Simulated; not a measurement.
# Mn2Se4Cs4, PBE +U: a self-consistent calculation at fixed positions

Program: an electronic-structure code (development build), plane waves with its own PAW datasets. The cell is strained, with displaced atoms. It was generated, and needn't be a real material.

## Input

Lengths are in Å, energies in eV and positions fractional. Keys for the starting density, mixing and convergence are left out.

```yaml
crystal:
  lattice:
    - [-0.075331, 0.030913, 6.638128]
    - [7.525935, 0.056136, -0.085531]
    - [3.853607, 7.235901, -3.328708]
  atoms:
    - { symbol: Mn, position: [0.247653, 0.014978, 0.004275] }
    - { symbol: Mn, position: [0.746441, 0.000563, 0.999855] }
    - { symbol: Se, position: [0.90856, 0.284354, 0.795018] }
    - { symbol: Se, position: [0.101603, 0.726059, 0.185453] }
    - { symbol: Se, position: [0.589954, 0.106222, 0.181563] }
    - { symbol: Se, position: [0.388767, 0.92852, 0.81094] }
    - { symbol: Cs, position: [0.147173, 0.185874, 0.300804] }
    - { symbol: Cs, position: [0.826771, 0.820598, 0.692974] }
    - { symbol: Cs, position: [0.343896, 0.485801, 0.70065] }
    - { symbol: Cs, position: [0.661998, 0.511211, 0.300502] }
kpoints:
  mp_grid: { grid: [3, 3, 3], shift: [0.5, 0.0, 0.0] }
magnetization:
  spin_polarized: true
scf:
  occupations: { method: fermi_dirac }
hamiltonian:
  pseudopotentials: { kind: paw }
  xc: pbe
  hubbard:
    projectors: all-electron-ortho-atomic
    sites:
      - { species: Mn, l: d, u_eff: 3.99 }
      - { species: Se, l: p, u_eff: 0.0 }
    v: [{ species: [Mn, Se], l: [d, p], v: 0.4, r_cut: 2.99 }]
basis:
  ecutwfc: 420
```

## Result

- Free energy: -52365.0152 eV per cell, -5236.5015 eV per atom (its zero depends on the PAW datasets)
- Energy extrapolated to zero smearing: -52365.0152 eV per cell
- Valence electrons: 130
- k-points at the start of the run: 14
- Spin: collinear
- Total spin moment of the cell: about 0.0 μB

Electrons near each atom are the smooth valence density's integral over a sphere (radii in Å: Mn 1.40, Se 1.40, Cs 1.40). The spheres may overlap, only waves up to 11 Å⁻¹ are summed, and the values aren't ionic charges. The spin moments are the program's own, from other spheres that don't overlap.

| Atom | Electrons | Spin moment, μB |
|---|---|---|
| Mn 1 | 14.13 | 4.23 |
| Mn 2 | 13.98 | -4.32 |
| Se 3 | 15.09 | 0.00 |
| Se 4 | 15.10 | 0.01 |
| Se 5 | 15.11 | 0.00 |
| Se 6 | 15.10 | 0.00 |
| Cs 7 | 6.70 | 0.00 |
| Cs 8 | 6.70 | 0.00 |
| Cs 9 | 6.70 | 0.00 |
| Cs 10 | 6.70 | 0.00 |

Long-wave Fourier components of the smooth valence density, as its integral over the cell times exp(-iG·r), in electrons:

| h k l | d, Å | Re | Im |
|---|---|---|---|
| 0 0 1 | 7.222 | 40.5 | 0.49 |
| 0 1 1 | 6.714 | 39.9 | -0.51 |
| 0 1 0 | 6.632 | 38.7 | -4.14 |
| 1 0 0 | 6.052 | 0.26 | -1.64 |
| 1 0 -1 | 6.009 | -1.41 | -2.67 |
| 1 -1 -1 | 5.034 | 1.74 | -3.17 |
| 1 1 0 | 4.922 | -1.05 | -0.71 |
| 1 -1 -2 | 4.136 | 27.9 | -1.09 |
| 1 -1 0 | 4.125 | -27.7 | -3.67 |
| 1 1 1 | 4.099 | 27.5 | -0.74 |
| 0 1 2 | 4.083 | 28.0 | 1.62 |
| 1 1 -1 | 4.036 | -29.3 | 4.38 |
| 0 1 -1 | 4.028 | 28.2 | -1.49 |
| 1 0 1 | 3.915 | -1.36 | -0.80 |

This state isn't known to be the ground state.
